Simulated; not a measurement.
# Sn2Ta6, r2SCAN: a self-consistent calculation at fixed positions

Program: an electronic-structure code (development build), plane waves with its own PAW datasets. The cell is strained, with displaced atoms. It was generated, and needn't be a real material.

## Input

Lengths are in Å, energies in eV and positions fractional. Keys for the starting density, mixing and convergence are left out.

```yaml
crystal:
  lattice:
    - [5.45325, -0.009381, -0.018524]
    - [-0.009381, 5.488597, -0.002901]
    - [-0.018524, -0.002901, 5.439468]
  atoms:
    - { symbol: Sn, position: [0.977175, 0.969167, 0.00635] }
    - { symbol: Sn, position: [0.504078, 0.502842, 0.449839] }
    - { symbol: Ta, position: [0.247611, 0.004002, 0.499344] }
    - { symbol: Ta, position: [0.501991, 0.771236, 0.979067] }
    - { symbol: Ta, position: [0.737109, 0.001135, 0.491284] }
    - { symbol: Ta, position: [0.50728, 0.300446, 0.989] }
    - { symbol: Ta, position: [0.985594, 0.471158, 0.757496] }
    - { symbol: Ta, position: [0.017997, 0.509474, 0.250565] }
kpoints:
  mp_grid: { grid: [4, 4, 4], shift: [0.0, 0.0, 0.0] }
magnetization:
  spin_polarized: false
scf:
  occupations: { method: tetrahedron }
  lower_state_search: "off"
hamiltonian:
  pseudopotentials: { kind: paw }
  xc: r2scan
basis:
  ecutwfc: 500
```

## Result

- Free energy: -71742.2860 eV per cell, -8967.7857 eV per atom (its zero depends on the PAW datasets)
- Valence electrons: 106
- k-points at the start of the run: 36
- Spin: not polarised

Electrons near each atom are the smooth valence density's integral over a sphere (radii in Å: Sn 1.40, Ta 1.40). The spheres may overlap, only waves up to 11 Å⁻¹ are summed, and the values aren't ionic charges.

| Atom | Electrons |
|---|---|
| Sn 1 | 12.47 |
| Sn 2 | 12.50 |
| Ta 3 | 11.08 |
| Ta 4 | 11.15 |
| Ta 5 | 11.11 |
| Ta 6 | 11.16 |
| Ta 7 | 11.08 |
| Ta 8 | 11.14 |

Long-wave Fourier components of the smooth valence density, as the integral over the cell of the density times exp(-iG·r), in electrons:

| h k l | d, Å | Re | Im |
|---|---|---|---|
| 0 1 0 | 5.489 | -1.93 | 1.27 |
| 1 0 0 | 5.453 | -0.92 | 2.30 |
| 0 0 1 | 5.439 | 0.94 | -2.59 |
| 1 -1 0 | 3.875 | 3.68 | 0.89 |
| 0 1 -1 | 3.866 | -1.42 | -0.05 |
| 1 0 -1 | 3.864 | 4.43 | 0.74 |
| 1 1 0 | 3.862 | 3.73 | 1.53 |
| 0 1 1 | 3.861 | 1.82 | 4.51 |
| 1 0 1 | 3.838 | 2.02 | 2.75 |
| 1 -1 -1 | 3.162 | 1.92 | 2.76 |
| 1 1 -1 | 3.157 | -2.16 | 5.54 |
| 1 -1 1 | 3.150 | 1.12 | -3.08 |
| 1 1 1 | 3.141 | 5.62 | 0.03 |
| 0 2 0 | 2.744 | 27.2 | 8.56 |

This state isn't known to be the ground state.
